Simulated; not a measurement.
# Sn2Sb4Zn2, r2SCAN: a self-consistent calculation at fixed positions

Program: an electronic-structure code (development build), plane waves with its own PAW datasets. The cell is a known structure type with other elements put in, then strained and with its atoms displaced. It was generated, and needn't be a real material.

## Input

Lengths are in Å, energies in eV and positions fractional. Keys for the starting density, mixing and convergence are left out.

```yaml
crystal:
  lattice:
    - [0.013659, 6.264023, -0.005181]
    - [6.250422, 0.013659, 0.012647]
    - [3.119394, 3.144023, -6.290966]
  atoms:
    - { symbol: Sn, position: [0.455846, 0.474629, 0.020832] }
    - { symbol: Sn, position: [0.269455, 0.76057, 0.514578] }
    - { symbol: Sb, position: [0.402032, 0.354561, 0.742296] }
    - { symbol: Sb, position: [0.61648, 0.107068, 0.316935] }
    - { symbol: Sb, position: [0.87971, 0.9194, 0.69641] }
    - { symbol: Sb, position: [0.13973, 0.639742, 0.242979] }
    - { symbol: Zn, position: [0.036998, 0.024033, 0.994715] }
    - { symbol: Zn, position: [0.750614, 0.206757, 0.502955] }
kpoints:
  mp_grid: { grid: [3, 3, 3], shift: [0.0, 0.0, 0.5] }
magnetization:
  spin_polarized: false
scf:
  occupations: { method: fermi_dirac, width: 0.1316 }
  lower_state_search: "off"
hamiltonian:
  pseudopotentials: { kind: paw }
  xc: r2scan
basis:
  ecutwfc: 500
```

## Result

- Free energy: -44722.3796 eV per cell, -5590.2974 eV per atom (its zero depends on the PAW datasets)
- Energy extrapolated to zero smearing: -44722.3639 eV per cell
- Valence electrons: 112
- k-points at the start of the run: 14
- Spin: not polarised

Electrons near each atom are the smooth valence density's integral over a sphere (radii in Å: Sn 1.40, Sb 1.40, Zn 1.40). The spheres may overlap, only waves up to 11 Å⁻¹ are summed, and the values aren't ionic charges.

| Atom | Electrons |
|---|---|
| Sn 1 | 12.30 |
| Sn 2 | 12.40 |
| Sb 3 | 13.26 |
| Sb 4 | 13.40 |
| Sb 5 | 13.31 |
| Sb 6 | 13.22 |
| Zn 7 | 11.11 |
| Zn 8 | 11.88 |

Long-wave Fourier components of the smooth valence density, as its integral over the cell times exp(-iG·r), in electrons:

| h k l | d, Å | Re | Im |
|---|---|---|---|
| 0 0 1 | 6.295 | -9.69 | 0.48 |
| 1 0 1 | 5.612 | -0.10 | -10.5 |
| 0 1 0 | 5.607 | 7.80 | -4.10 |
| 1 0 0 | 5.604 | -4.57 | -6.32 |
| 0 1 1 | 5.589 | -6.43 | 1.15 |
| 1 1 1 | 4.434 | -0.80 | -4.71 |
| 1 -1 0 | 4.415 | -0.53 | 3.86 |
| 1 1 0 | 3.628 | 38.9 | 41.3 |
| 1 1 2 | 3.622 | 32.6 | -40.5 |
| 1 -1 1 | 3.621 | 37.9 | 33.2 |
| 1 -1 -1 | 3.608 | 35.3 | -40.3 |
| 0 1 -1 | 3.491 | -13.6 | -4.37 |
| 1 0 2 | 3.489 | -3.45 | -7.52 |
| 1 0 -1 | 3.484 | 4.37 | -10.2 |

This state isn't known to be the ground state.
